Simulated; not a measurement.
# Zn4S4, PBE: a self-consistent calculation at fixed positions

Program: an electronic-structure code (development build), plane waves with its own PAW datasets. The cell is strained, with displaced atoms. It was generated, and needn't be a real material.

## Input

Lengths are in Å, energies in eV and positions fractional. Keys for the starting density, mixing and convergence are left out.

```yaml
crystal:
  lattice:
    - [1.949076, 3.257789, 0.13699]
    - [-1.802308, 3.173053, 0.016847]
    - [0.392497, 0.29016, 12.387502]
  atoms:
    - { symbol: Zn, position: [0.997752, 0.007713, 0.998628] }
    - { symbol: Zn, position: [0.001078, 0.975537, 0.502606] }
    - { symbol: Zn, position: [0.321045, 0.345479, 0.245867] }
    - { symbol: Zn, position: [0.662962, 0.660469, 0.747596] }
    - { symbol: S, position: [0.996606, 0.006469, 0.191191] }
    - { symbol: S, position: [0.996623, 0.991055, 0.684931] }
    - { symbol: S, position: [0.319324, 0.331535, 0.445342] }
    - { symbol: S, position: [0.680439, 0.667098, 0.932434] }
kpoints:
  mp_grid: { grid: [6, 6, 2], shift: [0.5, 0.5, 0.0] }
magnetization:
  spin_polarized: false
scf:
  occupations: { method: fermi_dirac }
  lower_state_search: "off"
hamiltonian:
  pseudopotentials: { kind: paw }
  xc: pbe
basis:
  ecutwfc: 420
```

## Result

- Free energy: -16890.2928 eV per cell, -2111.2866 eV per atom (its zero depends on the PAW datasets)
- Energy extrapolated to zero smearing: -16890.2928 eV per cell
- Valence electrons: 72
- k-points at the start of the run: 36
- Spin: not polarised

Electrons near each atom are the smooth valence density's integral over a sphere (radii in Å: Zn 1.40, S 1.32). The spheres may overlap, only waves up to 11 Å⁻¹ are summed, and the values aren't ionic charges.

| Atom | Electrons |
|---|---|
| Zn 1 | 11.51 |
| Zn 2 | 11.75 |
| Zn 3 | 11.58 |
| Zn 4 | 11.63 |
| S 5 | 5.55 |
| S 6 | 5.57 |
| S 7 | 5.56 |
| S 8 | 5.52 |

Long-wave Fourier components of the smooth valence density, as its integral over the cell times exp(-iG·r), in electrons:

| h k l | d, Å | Re | Im |
|---|---|---|---|
| 0 0 1 | 12.359 | -0.27 | 0.65 |
| 0 0 2 | 6.179 | 0.09 | -1.13 |
| 0 0 3 | 4.120 | -0.99 | 1.49 |
| 1 0 0 | 3.296 | 12.8 | -0.22 |
| 1 0 1 | 3.248 | -17.6 | 4.28 |
| 1 1 0 | 3.211 | 11.6 | 0.88 |
| 0 1 0 | 3.175 | 10.6 | 1.11 |
| 1 1 1 | 3.142 | 16.6 | -5.18 |
| 1 0 -1 | 3.125 | 16.9 | 5.33 |
| 0 1 -1 | 3.098 | 16.3 | 2.08 |
| 0 0 4 | 3.090 | 34.4 | 12.3 |
| 1 1 -1 | 3.074 | -16.4 | -6.06 |
| 0 1 1 | 3.053 | -16.3 | 2.65 |
| 1 0 2 | 3.007 | 19.0 | -5.05 |

This state isn't known to be the ground state.
